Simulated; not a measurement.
# SmS2Rb, PBE: a self-consistent calculation at fixed positions

Program: an electronic-structure code (development build), plane waves with its own PAW datasets. The cell matches entry 4030794 of the Crystallography Open Database, at 0.993 times its volume per atom.

## Input

Lengths are in Å, energies in eV and positions fractional. Keys for the starting density, mixing and convergence are left out.

```yaml
crystal:
  lattice:
    - [2.066619, 3.579486, 0.0]
    - [-2.066619, 3.579486, 0.0]
    - [0.0, -2.386324, 7.6087]
  atoms:
    - { symbol: Sm, position: [0.5, 0.5, 0.5] }
    - { symbol: S, position: [0.2321, 0.2321, 0.6963] }
    - { symbol: S, position: [0.7679, 0.7679, 0.3037] }
    - { symbol: Rb, position: [0.0, 0.0, 0.0] }
kpoints:
  mp_grid: { grid: [5, 5, 3], shift: [0.0, 0.0, 0.0] }
magnetization:
  spin_polarized: false
scf:
  occupations: { method: fermi_dirac }
  lower_state_search: "off"
hamiltonian:
  pseudopotentials: { kind: paw }
  xc: pbe
basis:
  ecutwfc: 420
```

## Result

- Free energy: -13318.6332 eV per cell, -3329.6583 eV per atom (its zero depends on the PAW datasets)
- Energy extrapolated to zero smearing: -13318.2398 eV per cell
- Valence electrons: 37
- k-points at the start of the run: 24
- Spin: not polarised

Electrons near each atom are the smooth valence density's integral over a sphere (radii in Å: Sm 1.40, S 1.32, Rb 1.40). The spheres may overlap, only waves up to 11 Å⁻¹ are summed, and the values aren't ionic charges.

| Atom | Electrons |
|---|---|
| Sm 1 | 13.65 |
| S 2 | 5.35 |
| S 3 | 5.35 |
| Rb 4 | 7.48 |

Long-wave Fourier components of the smooth valence density, as its integral over the cell times exp(-iG·r), in electrons:

| h k l | d, Å | Re | Im |
|---|---|---|---|
| 0 0 1 | 7.609 | -10.0 | 0.00 |
| 0 0 2 | 3.804 | 9.97 | 0.00 |
| 1 0 0 | 3.536 | -4.10 | 0.00 |
| 0 1 0 | 3.536 | -4.10 | 0.00 |
| 1 1 -1 | 3.536 | -4.10 | 0.00 |
| 0 1 -1 | 3.415 | 8.13 | 0.00 |
| 1 0 -1 | 3.415 | 8.13 | 0.00 |
| 1 1 0 | 3.415 | 8.13 | 0.00 |
| 1 0 1 | 3.032 | 17.9 | 0.00 |
| 0 1 1 | 3.032 | 17.9 | 0.00 |
| 1 1 -2 | 3.032 | 17.9 | 0.00 |
| 0 1 -2 | 2.817 | -1.76 | 0.00 |
| 1 0 -2 | 2.817 | -1.76 | 0.00 |
| 1 1 1 | 2.817 | -1.76 | 0.00 |

This state isn't known to be the ground state.
